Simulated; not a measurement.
# O4Ho4Te8, PBEsol: a self-consistent calculation at fixed positions

Program: an electronic-structure code (development build), plane waves with its own PAW datasets. The cell is a known structure type with other elements put in, then strained and with its atoms displaced. It was generated, and needn't be a real material.

## Input

Lengths are in Å, energies in eV and positions fractional. Keys for the starting density, mixing and convergence are left out.

```yaml
crystal:
  lattice:
    - [0.194394, 5.980632, 5.989474]
    - [6.031787, 0.166132, 6.017736]
    - [6.056851, 6.033957, 0.141068]
  atoms:
    - { symbol: O, position: [0.009235, 0.00384, 0.000381] }
    - { symbol: O, position: [0.497762, 0.005259, 0.997949] }
    - { symbol: O, position: [0.995798, 0.005147, 0.491951] }
    - { symbol: O, position: [0.006133, 0.485621, 0.015979] }
    - { symbol: Ho, position: [0.504981, 0.512923, 0.494056] }
    - { symbol: Ho, position: [0.006123, 0.487337, 0.509617] }
    - { symbol: Ho, position: [0.483067, 0.50644, 0.002833] }
    - { symbol: Ho, position: [0.508414, 0.004479, 0.486517] }
    - { symbol: Te, position: [0.256758, 0.240287, 0.252444] }
    - { symbol: Te, position: [0.265904, 0.734458, 0.764852] }
    - { symbol: Te, position: [0.264525, 0.253195, 0.737754] }
    - { symbol: Te, position: [0.74568, 0.267169, 0.757983] }
    - { symbol: Te, position: [0.741833, 0.262428, 0.259557] }
    - { symbol: Te, position: [0.755932, 0.731339, 0.740992] }
    - { symbol: Te, position: [0.248569, 0.734859, 0.261949] }
    - { symbol: Te, position: [0.728379, 0.744956, 0.279067] }
kpoints:
  mp_grid: { grid: [3, 3, 3], shift: [0.5, 0.5, 0.0] }
magnetization:
  spin_polarized: false
scf:
  occupations: { method: fermi_dirac }
  lower_state_search: "off"
hamiltonian:
  pseudopotentials: { kind: paw }
  xc: pbesol
basis:
  ecutwfc: 420
```

## Result

- Free energy: -102269.4895 eV per cell, -6391.8431 eV per atom (its zero depends on the PAW datasets)
- Energy extrapolated to zero smearing: -102268.1231 eV per cell
- Valence electrons: 236
- k-points at the start of the run: 14
- Spin: not polarised

Electrons near each atom are the smooth valence density's integral over a sphere (radii in Å: O 0.95, Ho 1.40, Te 1.40). The spheres may overlap, only waves up to 11 Å⁻¹ are summed, and the values aren't ionic charges.

| Atom | Electrons |
|---|---|
| O 1 | 5.21 |
| O 2 | 5.21 |
| O 3 | 5.21 |
| O 4 | 5.22 |
| Ho 5 | 19.15 |
| Ho 6 | 19.12 |
| Ho 7 | 19.16 |
| Ho 8 | 19.10 |
| Te 9 | 14.02 |
| Te 10 | 14.10 |
| Te 11 | 14.02 |
| Te 12 | 14.06 |
| Te 13 | 14.01 |
| Te 14 | 14.06 |
| Te 15 | 14.05 |
| Te 16 | 14.15 |

Long-wave Fourier components of the smooth valence density, as its integral over the cell times exp(-iG·r), in electrons:

| h k l | d, Å | Re | Im |
|---|---|---|---|
| 1 1 1 | 7.046 | 30.5 | 1.66 |
| 0 0 1 | 6.827 | -30.7 | -2.10 |
| 0 1 0 | 6.788 | -33.0 | -0.77 |
| 1 0 0 | 6.745 | -31.8 | -1.60 |
| 0 1 1 | 5.942 | 0.06 | -5.07 |
| 1 1 0 | 5.931 | 0.10 | -2.98 |
| 1 0 1 | 5.920 | -0.13 | -2.64 |
| 1 1 2 | 4.273 | 0.19 | 7.54 |
| 1 2 1 | 4.258 | -0.94 | 0.52 |
| 2 1 1 | 4.229 | -0.04 | -6.24 |
| 0 1 -1 | 4.152 | 0.22 | 2.62 |
| 1 0 -1 | 4.140 | 0.66 | -8.05 |
| 1 -1 0 | 4.120 | 0.24 | 3.63 |
| 1 2 2 | 3.653 | -16.1 | -0.82 |

This state isn't known to be the ground state.
